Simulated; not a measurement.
# Y4Na4O8, r2SCAN: a self-consistent calculation at fixed positions

Program: an electronic-structure code (development build), plane waves with its own PAW datasets. The cell matches entry 2106965 of the Crystallography Open Database, at 1.048 times its volume per atom.

## Input

Lengths are in Å, energies in eV and positions fractional. Keys for the starting density, mixing and convergence are left out.

```yaml
crystal:
  lattice:
    - [5.07421358, 6.694508, 0.0]
    - [5.07421358, -6.694508, 0.0]
    - [5.14505955, 0.0, -3.36169951]
  atoms:
    - { symbol: "Y", position: [0.312, 0.688, 0.75] }
    - { symbol: "Y", position: [0.688, 0.312, 0.25] }
    - { symbol: Na, position: [0.562, 0.438, 0.75] }
    - { symbol: Na, position: [0.438, 0.562, 0.25] }
    - { symbol: "Y", position: [0.046, 0.954, 0.75] }
    - { symbol: "Y", position: [0.954, 0.046, 0.25] }
    - { symbol: O, position: [0.562, 0.938, 0.71] }
    - { symbol: O, position: [0.062, 0.438, 0.79] }
    - { symbol: O, position: [0.438, 0.062, 0.29] }
    - { symbol: O, position: [0.938, 0.562, 0.21] }
    - { symbol: Na, position: [0.812, 0.188, 0.75] }
    - { symbol: Na, position: [0.188, 0.812, 0.25] }
    - { symbol: O, position: [0.2935, 0.1685, 0.75] }
    - { symbol: O, position: [0.8315, 0.7065, 0.75] }
    - { symbol: O, position: [0.7065, 0.8315, 0.25] }
    - { symbol: O, position: [0.1685, 0.2935, 0.25] }
kpoints:
  mp_grid: { grid: [4, 4, 5], shift: [0.5, 0.5, 0.5] }
magnetization:
  spin_polarized: false
scf:
  occupations: { method: fermi_dirac, width: 0.049 }
  lower_state_search: "off"
hamiltonian:
  pseudopotentials: { kind: paw }
  xc: r2scan
basis:
  ecutwfc: 500
```

## Result

- Free energy: -25969.5063 eV per cell, -1623.0941 eV per atom (its zero depends on the PAW datasets)
- Energy extrapolated to zero smearing: -25969.5063 eV per cell
- Valence electrons: 128
- k-points at the start of the run: 26
- Spin: not polarised

Electrons near each atom are the smooth valence density's integral over a sphere (radii in Å: Y 1.40, Na 1.40, O 0.95). The spheres may overlap, only waves up to 11 Å⁻¹ are summed, and the values aren't ionic charges.

| Atom | Electrons |
|---|---|
| Y 1 | 8.95 |
| Y 2 | 8.95 |
| Na 3 | 8.39 |
| Na 4 | 8.39 |
| Y 5 | 8.97 |
| Y 6 | 8.97 |
| O 7 | 5.68 |
| O 8 | 5.68 |
| O 9 | 5.68 |
| O 10 | 5.68 |
| Na 11 | 8.38 |
| Na 12 | 8.38 |
| O 13 | 5.71 |
| O 14 | 5.71 |
| O 15 | 5.71 |
| O 16 | 5.71 |

Long-wave Fourier components of the smooth valence density, as its integral over the cell times exp(-iG·r), in electrons:

| h k l | d, Å | Re | Im |
|---|---|---|---|
| 1 -1 0 | 6.694 | 2.07 | 0.00 |
| 0 1 1 | 5.213 | -5.34 | 0.00 |
| 1 0 1 | 5.213 | 5.34 | 0.00 |
| 0 1 0 | 5.128 | 3.24 | 0.00 |
| 1 0 0 | 5.128 | 3.24 | 0.00 |
| 0 2 1 | 4.043 | 2.22 | 0.00 |
| 2 0 1 | 4.043 | -2.22 | 0.00 |
| 2 -1 1 | 3.505 | -2.69 | 0.00 |
| 1 -2 -1 | 3.505 | 2.69 | 0.00 |
| 1 -2 0 | 3.478 | 1.49 | 0.00 |
| 2 -1 0 | 3.478 | 1.49 | 0.00 |
| 2 -2 0 | 3.347 | 5.53 | 0.00 |
| 1 -1 1 | 3.004 | -1.16 | 0.00 |
| 1 -1 -1 | 3.004 | 1.16 | 0.00 |

This state isn't known to be the ground state.
